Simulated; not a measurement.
# Ba2BeOsO6, r2SCAN: a self-consistent calculation at fixed positions

Program: an electronic-structure code (development build), plane waves with its own PAW datasets. The cell is a slab in vacuum. It was generated, and needn't be a real material.

## Input

Lengths are in Å, energies in eV and positions fractional. Keys for the starting density, mixing and convergence are left out.

```yaml
crystal:
  lattice:
    - [5.694695, 0.0, 0.0]
    - [0.032588, -5.761357, 0.0]
    - [0.0, 0.0, 14.373387]
  atoms:
    - { symbol: Ba, position: [0.888125, 0.619074, 0.07624] }
    - { symbol: Ba, position: [0.372466, 0.116396, 0.074132] }
    - { symbol: Be, position: [0.884345, 0.113061, 0.218719] }
    - { symbol: Os, position: [0.371398, 0.622518, 0.212086] }
    - { symbol: O, position: [0.873316, 0.113357, 0.058713] }
    - { symbol: O, position: [0.130701, 0.866166, 0.21643] }
    - { symbol: O, position: [0.384019, 0.606372, 0.085245] }
    - { symbol: O, position: [0.612355, 0.392425, 0.215783] }
    - { symbol: O, position: [0.629654, 0.848774, 0.215529] }
    - { symbol: O, position: [0.161982, 0.37636, 0.220698] }
kpoints:
  mp_grid: { grid: [3, 3, 1], shift: [0.0, 0.0, 0.0] }
magnetization:
  spin_polarized: false
scf:
  occupations: { method: fermi_dirac, width: 0.0205 }
  lower_state_search: "off"
hamiltonian:
  pseudopotentials: { kind: paw }
  xc: r2scan
basis:
  ecutwfc: 500
```

## Result

- Free energy: -26830.7675 eV per cell, -2683.0767 eV per atom (its zero depends on the PAW datasets)
- Energy extrapolated to zero smearing: -26830.7506 eV per cell
- Valence electrons: 74
- k-points at the start of the run: 5
- Spin: not polarised

Electrons near each atom are the smooth valence density's integral over a sphere (radii in Å: Ba 1.40, Be 1.31, Os 1.40, O 0.95). The spheres may overlap, only waves up to 11 Å⁻¹ are summed, and the values aren't ionic charges.

| Atom | Electrons |
|---|---|
| Ba 1 | 7.35 |
| Ba 2 | 7.34 |
| Be 3 | 1.16 |
| Os 4 | 15.64 |
| O 5 | 5.52 |
| O 6 | 5.65 |
| O 7 | 5.74 |
| O 8 | 5.65 |
| O 9 | 5.62 |
| O 10 | 5.67 |

Long-wave Fourier components of the smooth valence density, as its integral over the cell times exp(-iG·r), in electrons:

| h k l | d, Å | Re | Im |
|---|---|---|---|
| 0 0 1 | 14.373 | 36.3 | -54.2 |
| 0 0 2 | 7.187 | -18.7 | -38.5 |
| 0 1 0 | 5.761 | -9.80 | 9.44 |
| 1 0 0 | 5.695 | -9.16 | -9.84 |
| 0 1 1 | 5.348 | 8.05 | 12.0 |
| 0 1 -1 | 5.348 | -11.5 | -8.40 |
| 1 0 1 | 5.294 | -11.7 | 7.69 |
| 1 0 -1 | 5.294 | 8.30 | -11.4 |
| 0 0 3 | 4.791 | -17.0 | 4.80 |
| 0 1 2 | 4.495 | 14.4 | -4.16 |
| 0 1 -2 | 4.495 | 4.56 | -14.0 |
| 1 0 2 | 4.463 | 4.29 | 13.9 |
| 1 0 -2 | 4.463 | 13.6 | 4.33 |
| 1 1 0 | 4.062 | 12.0 | 1.57 |

This state isn't known to be the ground state.
